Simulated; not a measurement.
# SnTl2As2S6, PBE: a self-consistent calculation at fixed positions

Program: an electronic-structure code (development build), plane waves with its own PAW datasets. The cell is strained, with displaced atoms. It was generated, and needn't be a real material.

## Input

Lengths are in Å, energies in eV and positions fractional. Keys for the starting density, mixing and convergence are left out.

```yaml
crystal:
  lattice:
    - [6.742844, 0.088213, 0.04507]
    - [-3.295027, 5.860362, -0.083357]
    - [0.048335, -0.07532, 7.29745]
  atoms:
    - { symbol: Sn, position: [0.001545, 0.006579, 0.989018] }
    - { symbol: Tl, position: [0.341778, 0.66215, 0.391958] }
    - { symbol: Tl, position: [0.655734, 0.319174, 0.627219] }
    - { symbol: As, position: [0.345512, 0.68821, 0.935813] }
    - { symbol: As, position: [0.684383, 0.332543, 0.061114] }
    - { symbol: S, position: [0.211234, 0.327695, 0.769337] }
    - { symbol: S, position: [0.689574, 0.881316, 0.744556] }
    - { symbol: S, position: [0.134284, 0.792304, 0.753672] }
    - { symbol: S, position: [0.800384, 0.674771, 0.208566] }
    - { symbol: S, position: [0.342349, 0.157982, 0.263611] }
    - { symbol: S, position: [0.836068, 0.208614, 0.241713] }
kpoints:
  mp_grid: { grid: [3, 3, 3], shift: [0.5, 0.0, 0.5] }
magnetization:
  spin_polarized: false
scf:
  occupations: { method: fermi_dirac }
  lower_state_search: "off"
hamiltonian:
  pseudopotentials: { kind: paw }
  xc: pbe
basis:
  ecutwfc: 420
```

## Result

- Free energy: -44039.4764 eV per cell, -4003.5888 eV per atom (its zero depends on the PAW datasets)
- Energy extrapolated to zero smearing: -44039.4737 eV per cell
- Valence electrons: 106
- k-points at the start of the run: 14
- Spin: not polarised

Electrons near each atom are the smooth valence density's integral over a sphere (radii in Å: Sn 1.40, Tl 1.40, As 1.40, S 1.32). The spheres may overlap, only waves up to 11 Å⁻¹ are summed, and the values aren't ionic charges.

| Atom | Electrons |
|---|---|
| Sn 1 | 12.13 |
| Tl 2 | 11.11 |
| Tl 3 | 11.14 |
| As 4 | 13.83 |
| As 5 | 14.18 |
| S 6 | 5.22 |
| S 7 | 5.20 |
| S 8 | 5.26 |
| S 9 | 5.28 |
| S 10 | 5.12 |
| S 11 | 5.41 |

Long-wave Fourier components of the smooth valence density, as the integral over the cell of the density times exp(-iG·r), in electrons:

| h k l | d, Å | Re | Im |
|---|---|---|---|
| 0 0 1 | 7.296 | 22.6 | 2.23 |
| 1 0 0 | 5.921 | -8.88 | 1.89 |
| 0 1 0 | 5.902 | -5.66 | -1.13 |
| 1 -1 0 | 5.788 | -8.78 | 0.54 |
| 0 1 -1 | 4.636 | 10.8 | -1.72 |
| 1 0 1 | 4.601 | 13.0 | 3.00 |
| 1 0 -1 | 4.594 | 3.76 | 2.13 |
| 1 -1 1 | 4.584 | 1.75 | -0.03 |
| 0 1 1 | 4.542 | 2.25 | 2.54 |
| 1 -1 -1 | 4.487 | 8.24 | -1.05 |
| 0 0 2 | 3.648 | 6.19 | 0.65 |
| 1 1 0 | 3.438 | 39.2 | -0.62 |
| 2 -1 0 | 3.370 | 38.1 | -4.12 |
| 1 -2 0 | 3.360 | 39.2 | 0.12 |

This state isn't known to be the ground state.
